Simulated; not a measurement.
# Mn2Se4Cs4, PBE: a self-consistent calculation at fixed positions

Program: an electronic-structure code (development build), plane waves with its own PAW datasets. The cell is a slab in vacuum. It was generated, and needn't be a real material.

## Input

Lengths are in Å, energies in eV and positions fractional. Keys for the starting density, mixing and convergence are left out.

```yaml
crystal:
  lattice:
    - [8.790389, 0.0, 0.0]
    - [3.496904, -6.835899, 0.0]
    - [0.0, 0.0, 16.327846]
  atoms:
    - { symbol: Mn, position: [0.741285, 0.153207, 0.283452] }
    - { symbol: Mn, position: [0.913297, 0.075723, 0.087529] }
    - { symbol: Se, position: [0.692666, 0.334127, 0.179829] }
    - { symbol: Se, position: [0.9962, 0.825706, 0.215124] }
    - { symbol: Se, position: [0.148649, 0.135889, 0.030283] }
    - { symbol: Se, position: [0.469573, 0.082367, 0.354302] }
    - { symbol: Cs, position: [0.093783, 0.257603, 0.24114] }
    - { symbol: Cs, position: [0.567866, 0.877621, 0.160602] }
    - { symbol: Cs, position: [0.393542, 0.619515, 0.325876] }
    - { symbol: Cs, position: [0.25998, 0.51635, 0.071083] }
kpoints:
  mp_grid: { grid: [3, 3, 1], shift: [0.5, 0.5, 0.0] }
magnetization:
  spin_polarized: false
scf:
  occupations: { method: gaussian, width: 0.0424 }
  lower_state_search: "off"
hamiltonian:
  pseudopotentials: { kind: paw }
  xc: pbe
basis:
  ecutwfc: 420
```

## Result

- Free energy: -52357.0608 eV per cell, -5235.7061 eV per atom (its zero depends on the PAW datasets)
- Energy extrapolated to zero smearing: -52357.0430 eV per cell
- Valence electrons: 130
- k-points at the start of the run: 5
- Spin: not polarised

Electrons near each atom are the smooth valence density's integral over a sphere (radii in Å: Mn 1.40, Se 1.40, Cs 1.40). The spheres may overlap, only waves up to 11 Å⁻¹ are summed, and the values aren't ionic charges.

| Atom | Electrons |
|---|---|
| Mn 1 | 14.35 |
| Mn 2 | 14.06 |
| Se 3 | 15.26 |
| Se 4 | 14.92 |
| Se 5 | 14.90 |
| Se 6 | 14.83 |
| Cs 7 | 6.70 |
| Cs 8 | 6.69 |
| Cs 9 | 6.68 |
| Cs 10 | 6.69 |

Long-wave Fourier components of the smooth valence density, as its integral over the cell times exp(-iG·r), in electrons:

| h k l | d, Å | Re | Im |
|---|---|---|---|
| 0 0 1 | 16.328 | 34.4 | -94.5 |
| 0 0 2 | 8.164 | -30.1 | -23.2 |
| 1 0 0 | 7.826 | 8.41 | 7.79 |
| 1 0 1 | 7.057 | 45.5 | -4.47 |
| 1 0 -1 | 7.057 | 10.9 | -3.36 |
| 1 1 0 | 6.950 | 25.6 | 8.80 |
| 0 1 0 | 6.836 | 35.1 | -32.7 |
| 1 1 1 | 6.395 | 32.3 | -33.8 |
| 1 1 -1 | 6.395 | 1.29 | 10.6 |
| 0 1 1 | 6.306 | -11.7 | -33.7 |
| 0 1 -1 | 6.306 | 26.6 | 11.0 |
| 1 0 2 | 5.649 | 17.2 | -55.7 |
| 1 0 -2 | 5.649 | -2.14 | 1.53 |
| 0 0 3 | 5.443 | 9.68 | -0.56 |

This state isn't known to be the ground state.
